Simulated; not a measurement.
# SnCs2Br6, r2SCAN: a self-consistent calculation at fixed positions

Program: an electronic-structure code (development build), plane waves with its own PAW datasets. The cell is a known structure type with other elements put in, then strained and with its atoms displaced. It was generated, and needn't be a real material.

## Input

Lengths are in Å, energies in eV and positions fractional. Keys for the starting density, mixing and convergence are left out.

```yaml
crystal:
  lattice:
    - [-0.192911, 5.129751, 5.270788]
    - [5.250581, -0.271299, 5.349176]
    - [5.139194, 5.096752, -0.159912]
  atoms:
    - { symbol: Sn, position: [0.93424, 0.047557, 0.984041] }
    - { symbol: Cs, position: [0.235791, 0.235507, 0.242001] }
    - { symbol: Cs, position: [0.759036, 0.780404, 0.722753] }
    - { symbol: Br, position: [0.758809, 0.212964, 0.226446] }
    - { symbol: Br, position: [0.24126, 0.788864, 0.230338] }
    - { symbol: Br, position: [0.233383, 0.731624, 0.801345] }
    - { symbol: Br, position: [0.801117, 0.21812, 0.742101] }
    - { symbol: Br, position: [0.194591, 0.201906, 0.782575] }
    - { symbol: Br, position: [0.764933, 0.766734, 0.204284] }
kpoints:
  mp_grid: { grid: [3, 3, 3], shift: [0.0, 0.0, 0.0] }
magnetization:
  spin_polarized: false
scf:
  occupations: { method: fermi_dirac }
  lower_state_search: "off"
hamiltonian:
  pseudopotentials: { kind: paw }
  xc: r2scan
basis:
  ecutwfc: 500
```

## Result

- Free energy: -34173.9231 eV per cell, -3797.1026 eV per atom (its zero depends on the PAW datasets)
- Energy extrapolated to zero smearing: -34173.9231 eV per cell
- Valence electrons: 74
- k-points at the start of the run: 14
- Spin: not polarised

Electrons near each atom are the smooth valence density's integral over a sphere (radii in Å: Sn 1.40, Cs 1.40, Br 1.40). The spheres may overlap, only waves up to 11 Å⁻¹ are summed, and the values aren't ionic charges.

| Atom | Electrons |
|---|---|
| Sn 1 | 13.29 |
| Cs 2 | 6.69 |
| Cs 3 | 6.69 |
| Br 4 | 6.43 |
| Br 5 | 6.14 |
| Br 6 | 6.15 |
| Br 7 | 6.72 |
| Br 8 | 6.37 |
| Br 9 | 6.20 |

Long-wave Fourier components of the smooth valence density, as the integral over the cell of the density times exp(-iG·r), in electrons:

| h k l | d, Å | Re | Im |
|---|---|---|---|
| 0 1 0 | 6.308 | 18.8 | -2.87 |
| 1 0 0 | 6.186 | 17.3 | 4.40 |
| 0 0 1 | 6.128 | 16.8 | 0.94 |
| 1 1 1 | 5.888 | 13.7 | 3.06 |
| 1 1 0 | 5.385 | 11.0 | -0.02 |
| 0 1 1 | 5.284 | 9.80 | -1.74 |
| 1 0 1 | 5.238 | 8.37 | 5.59 |
| 0 1 -1 | 3.843 | 9.83 | -2.62 |
| 1 -1 0 | 3.833 | 8.62 | 9.23 |
| 1 0 -1 | 3.805 | 10.6 | -1.09 |
| 1 2 1 | 3.740 | 11.0 | -6.17 |
| 2 1 1 | 3.672 | 9.10 | 6.09 |
| 1 1 2 | 3.616 | 9.37 | 6.39 |
| 1 2 0 | 3.278 | 4.17 | -2.89 |

This state isn't known to be the ground state.
